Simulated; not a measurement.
# CrS2AgSe, a composed functional: a self-consistent calculation at fixed positions

Program: an electronic-structure code (development build), plane waves with its own PAW datasets. The cell is a crystal's, with a point defect. It was generated, and needn't be a real material.

## Input

Lengths are in Å, energies in eV and positions fractional. Keys for the starting density, mixing and convergence are left out.

```yaml
crystal:
  lattice:
    - [3.823092, -0.103739, 0.056948]
    - [-2.001387, 3.319138, -0.022711]
    - [-1.830019, 1.153984, 7.451746]
  atoms:
    - { symbol: Cr, position: [0.964814, 0.006663, 0.011923], spin: 3.0 }
    - { symbol: S, position: [0.717634, 0.363519, 0.176806] }
    - { symbol: S, position: [0.321188, 0.741272, 0.833775] }
    - { symbol: Ag, position: [0.143342, 0.829549, 0.474777] }
    - { symbol: Se, position: [0.394652, 0.462214, 0.247408] }
kpoints:
  mp_grid: { grid: [3, 3, 1], shift: [0, 0, 0] }
magnetization:
  spin_polarized: true
scf:
  occupations: { method: fermi_dirac, width: 0.0156 }
hamiltonian:
  pseudopotentials: { kind: paw }
  xc:
    exchange: pbe
    correlation: pbe
    exx: { coeff: 0.276, omega: 0.297 }
basis:
  ecutwfc: 420
```

## Result

The hybrid ran on the mesh above. Its free energy and density were then corrected to a 6×6×3 mesh, by adding the change that a PBE run showed between the two meshes.

- Free energy: -18241.0781 eV per cell, -3648.2156 eV per atom (its zero depends on the PAW datasets)
- Valence electrons: 61
- k-points at the start of the run: 5
- Spin: collinear
- Total spin moment of the cell: about 3.3 μB

Electrons near each atom are the smooth valence density's integral over a sphere (radii in Å: Cr 1.40, S 1.32, Ag 1.40, Se 1.40). The spheres may overlap, only waves up to 11 Å⁻¹ are summed, and the values aren't ionic charges. The spin moments are the program's own, from other spheres that don't overlap.

| Atom | Electrons | Spin moment, μB |
|---|---|---|
| Cr 1 | 13.38 | 3.08 |
| S 2 | 6.86 | -0.10 |
| S 3 | 5.32 | -0.14 |
| Ag 4 | 18.02 | -0.01 |
| Se 5 | 16.33 | -0.05 |

Long-wave Fourier components of the smooth valence density, as its integral over the cell times exp(-iG·r), in electrons:

| h k l | d, Å | Re | Im |
|---|---|---|---|
| 0 0 1 | 7.476 | 0.73 | -18.6 |
| 0 0 2 | 3.738 | 7.96 | 2.90 |
| 1 -1 -1 | 3.327 | 13.2 | 25.7 |
| 1 -1 0 | 3.255 | 10.3 | -6.02 |
| 0 1 0 | 3.227 | 3.08 | 9.33 |
| 1 0 0 | 3.199 | 6.90 | -15.0 |
| 0 1 1 | 3.138 | -2.91 | -0.59 |
| 1 0 -1 | 3.072 | 4.07 | 5.76 |
| 1 -1 -2 | 2.862 | -5.02 | -8.37 |
| 1 0 1 | 2.826 | -3.39 | 17.2 |
| 0 1 -1 | 2.815 | 6.60 | -20.2 |
| 1 -1 1 | 2.729 | 11.7 | 3.13 |
| 0 1 2 | 2.645 | 18.0 | 13.3 |
| 1 0 -2 | 2.582 | 17.2 | -1.66 |

This state isn't known to be the ground state.
